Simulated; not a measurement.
# Ba6Pb2Sb2, HSE06: a self-consistent calculation at fixed positions

Program: an electronic-structure code (development build), plane waves with its own PAW datasets. The cell is a known structure type with other elements put in, at an estimated volume. It was generated, and needn't be a real material.

## Input

Lengths are in Å, energies in eV and positions fractional. Keys for the starting density, mixing and convergence are left out.

```yaml
crystal:
  lattice:
    - [0.0, 7.940364, 0.0]
    - [7.940364, 0.0, 0.0]
    - [3.970182, 3.970182, -5.61492]
  atoms:
    - { symbol: Ba, position: [0.25, 0.2312, 0.5] }
    - { symbol: Ba, position: [0.75, 0.7688, 0.5] }
    - { symbol: Ba, position: [0.25941, 0.25941, 0.98118] }
    - { symbol: Ba, position: [0.24059, 0.74059, 0.01882] }
    - { symbol: Ba, position: [0.74059, 0.74059, 0.01882] }
    - { symbol: Ba, position: [0.75941, 0.25941, 0.98118] }
    - { symbol: Pb, position: [0.25, 0.74967, 0.5] }
    - { symbol: Pb, position: [0.75, 0.25033, 0.5] }
    - { symbol: Sb, position: [0.0, 0.0, 0.0] }
    - { symbol: Sb, position: [0.5, 0.5, 0.0] }
kpoints:
  mp_grid: { grid: [2, 2, 2], shift: [0, 0, 0] }
magnetization:
  spin_polarized: false
scf:
  occupations: { method: fermi_dirac }
hamiltonian:
  pseudopotentials: { kind: paw }
  xc: hse06
basis:
  ecutwfc: 420
```

## Result

The hybrid ran on the mesh above. Its free energy and density were then corrected to a 3×3×3 mesh, by adding the change that a PBE run showed between the two meshes.

- Free energy: -72519.7142 eV per cell, -7251.9714 eV per atom (its zero depends on the PAW datasets)
- Valence electrons: 118
- k-points at the start of the run: 5
- Spin: not polarised

Electrons near each atom are the smooth valence density's integral over a sphere (radii in Å: Ba 1.40, Pb 1.40, Sb 1.40). The spheres may overlap, only waves up to 11 Å⁻¹ are summed, and the values aren't ionic charges.

| Atom | Electrons |
|---|---|
| Ba 1 | 7.55 |
| Ba 2 | 7.55 |
| Ba 3 | 7.55 |
| Ba 4 | 7.55 |
| Ba 5 | 7.55 |
| Ba 6 | 7.55 |
| Pb 7 | 12.03 |
| Pb 8 | 12.03 |
| Sb 9 | 13.86 |
| Sb 10 | 13.86 |

Long-wave Fourier components of the smooth valence density, as its integral over the cell times exp(-iG·r), in electrons:

| h k l | d, Å | Re | Im |
|---|---|---|---|
| 0 1 0 | 6.483 | -0.06 | 0.00 |
| 0 1 1 | 6.483 | 0.06 | 0.00 |
| 0 0 1 | 5.615 | 16.2 | 0.00 |
| 1 1 1 | 5.615 | 16.3 | 0.00 |
| 1 -1 0 | 5.615 | 16.3 | 0.00 |
| 1 1 0 | 3.970 | 31.1 | 0.00 |
| 1 1 2 | 3.970 | 31.1 | 0.00 |
| 1 -1 1 | 3.970 | 31.1 | 0.00 |
| 1 -1 -1 | 3.970 | 31.1 | 0.00 |
| 0 2 1 | 3.970 | 30.8 | 0.00 |
| 2 0 1 | 3.970 | 31.1 | 0.00 |
| 0 1 2 | 3.386 | 3.90 | 0.00 |
| 0 1 -1 | 3.386 | -3.90 | 0.00 |
| 1 2 1 | 3.386 | 2.02 | 0.00 |

This state isn't known to be the ground state.
